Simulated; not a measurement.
# Pd2Cl4, PBE +U with spin-orbit coupling: a self-consistent calculation at fixed positions

Program: an electronic-structure code (development build), plane waves with its own PAW datasets. The cell is a known structure type with other elements put in, at an estimated volume. It was generated, and needn't be a real material.

## Input

Lengths are in Å, energies in eV and positions fractional. Keys for the starting density, mixing and convergence are left out.

```yaml
crystal:
  lattice:
    - [6.12390343, 0.0, 0.0]
    - [0.0, 6.12390343, 0.0]
    - [0.0, 0.0, 4.02555819]
  atoms:
    - { symbol: Pd, position: [0.0, 0.0, 0.0] }
    - { symbol: Pd, position: [0.5, 0.5, 0.5] }
    - { symbol: Cl, position: [0.304, 0.304, 0.0] }
    - { symbol: Cl, position: [0.696, 0.696, 0.0] }
    - { symbol: Cl, position: [0.804, 0.196, 0.5] }
    - { symbol: Cl, position: [0.196, 0.804, 0.5] }
kpoints:
  mp_grid: { grid: [3, 3, 5], shift: [0.0, 0.0, 0.0] }
magnetization:
  noncollinear: true
  spin_orbit: true
scf:
  occupations: { method: fermi_dirac, width: 0.0673 }
hamiltonian:
  pseudopotentials: { kind: paw_fr }
  xc: pbe
  hubbard:
    projectors: all-electron-ortho-atomic
    sites: [{ species: Pd, l: d, u_eff: 3.34 }]
basis:
  ecutwfc: 420
```

## Result

- Free energy: -18267.0288 eV per cell, -3044.5048 eV per atom (its zero depends on the PAW datasets)
- Energy extrapolated to zero smearing: -18267.0045 eV per cell
- Valence electrons: 64
- k-points at the start of the run: 9
- Spin: spinor wavefunctions, with every site's spin moment under 0.01 μB

Electrons near each atom are the smooth valence density's integral over a sphere (radii in Å: Pd 1.40, Cl 1.28). The spheres may overlap, only waves up to 11 Å⁻¹ are summed, and the values aren't ionic charges.

| Atom | Electrons |
|---|---|
| Pd 1 | 16.92 |
| Pd 2 | 16.92 |
| Cl 3 | 6.08 |
| Cl 4 | 6.08 |
| Cl 5 | 6.08 |
| Cl 6 | 6.08 |

Eigenvalues of the Hubbard occupation matrices (spin and orbital together):

- Pd 1 4d: 0.73 0.73 0.80 0.80 0.99 0.99 0.99 0.99 1.00 1.00
- Pd 2 4d: 0.73 0.73 0.80 0.80 0.99 0.99 0.99 0.99 1.00 1.00

Long-wave Fourier components of the smooth valence density, as its integral over the cell times exp(-iG·r), in electrons:

| h k l | d, Å | Re | Im |
|---|---|---|---|
| 1 1 0 | 4.330 | 30.6 | 0.00 |
| 1 -1 0 | 4.330 | 30.6 | 0.00 |
| 0 1 1 | 3.364 | 19.8 | 0.00 |
| 0 1 -1 | 3.364 | 19.8 | 0.00 |
| 1 0 1 | 3.364 | 19.8 | 0.00 |
| 1 0 -1 | 3.364 | 19.8 | 0.00 |
| 0 2 0 | 3.062 | 12.6 | 0.00 |
| 2 0 0 | 3.062 | 12.6 | 0.00 |
| 1 1 1 | 2.948 | -12.0 | 0.00 |
| 1 1 -1 | 2.948 | -12.0 | 0.00 |
| 1 -1 1 | 2.948 | 12.0 | 0.00 |
| 1 -1 -1 | 2.948 | 12.0 | 0.00 |
| 1 2 0 | 2.739 | 7.08 | 0.00 |
| 1 -2 0 | 2.739 | -7.08 | 0.00 |

A later search on this cell and these settings reached a state 86 meV per atom lower, so the state above isn't the ground state.
